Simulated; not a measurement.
# Ca2Pd2O8, revPBE: a self-consistent calculation at fixed positions

Program: an electronic-structure code (development build), plane waves with its own PAW datasets. The cell is a known structure type with other elements put in, then strained and with its atoms displaced. It was generated, and needn't be a real material.

## Input

Lengths are in Å, energies in eV and positions fractional. Keys for the starting density, mixing and convergence are left out.

```yaml
crystal:
  lattice:
    - [-3.650963, 3.717475, 3.313756]
    - [3.560877, -3.61508, 3.093648]
    - [3.760326, 3.724443, -3.196664]
  atoms:
    - { symbol: Ca, position: [0.004745, 0.00524, 0.003153] }
    - { symbol: Ca, position: [0.736703, 0.23868, 0.490923] }
    - { symbol: Pd, position: [0.49935, 0.493159, 0.988375] }
    - { symbol: Pd, position: [0.240446, 0.740707, 0.491446] }
    - { symbol: O, position: [0.502394, 0.333426, 0.168503] }
    - { symbol: O, position: [0.086641, 0.420855, 0.328558] }
    - { symbol: O, position: [0.168766, 0.327364, 0.830604] }
    - { symbol: O, position: [0.095375, 0.770184, 0.67434] }
    - { symbol: O, position: [0.228106, 0.908533, 0.327614] }
    - { symbol: O, position: [0.653977, 0.49642, 0.827392] }
    - { symbol: O, position: [0.598906, 0.920648, 0.679352] }
    - { symbol: O, position: [0.653481, 0.819121, 0.154237] }
kpoints:
  mp_grid: { grid: [4, 4, 4], shift: [0.5, 0.5, 0.0] }
magnetization:
  spin_polarized: false
scf:
  occupations: { method: fermi_dirac }
  lower_state_search: "off"
hamiltonian:
  pseudopotentials: { kind: paw }
  xc: revpbe
basis:
  ecutwfc: 420
```

## Result

- Free energy: -22127.2224 eV per cell, -1843.9352 eV per atom (its zero depends on the PAW datasets)
- Energy extrapolated to zero smearing: -22127.1897 eV per cell
- Valence electrons: 104
- k-points at the start of the run: 32
- Spin: not polarised

Electrons near each atom are the smooth valence density's integral over a sphere (radii in Å: Ca 1.40, Pd 1.40, O 0.95). The spheres may overlap, only waves up to 11 Å⁻¹ are summed, and the values aren't ionic charges.

| Atom | Electrons |
|---|---|
| Ca 1 | 8.45 |
| Ca 2 | 8.39 |
| Pd 3 | 21.19 |
| Pd 4 | 20.63 |
| O 5 | 5.86 |
| O 6 | 6.06 |
| O 7 | 5.86 |
| O 8 | 5.84 |
| O 9 | 5.91 |
| O 10 | 6.04 |
| O 11 | 5.67 |
| O 12 | 6.00 |

Long-wave Fourier components of the smooth valence density, as its integral over the cell times exp(-iG·r), in electrons:

| h k l | d, Å | Re | Im |
|---|---|---|---|
| 0 0 1 | 5.296 | 0.99 | 0.25 |
| 1 -1 0 | 5.138 | 1.47 | -0.88 |
| 1 0 0 | 4.932 | -10.4 | -11.2 |
| 1 0 -1 | 4.889 | -10.8 | 12.0 |
| 0 1 -1 | 4.776 | -10.5 | -10.9 |
| 0 1 0 | 4.751 | -10.3 | 9.80 |
| 1 -1 1 | 3.718 | 47.5 | 2.73 |
| 1 -1 -1 | 3.658 | 48.3 | -2.31 |
| 1 1 -1 | 3.201 | -0.78 | -2.51 |
| 1 0 1 | 2.992 | -14.8 | 11.3 |
| 2 -1 0 | 2.966 | -14.9 | 12.4 |
| 1 0 -2 | 2.963 | -13.9 | -11.1 |
| 0 1 -2 | 2.953 | -12.6 | 14.3 |
| 2 -1 -1 | 2.941 | -12.7 | -11.1 |

This state isn't known to be the ground state.
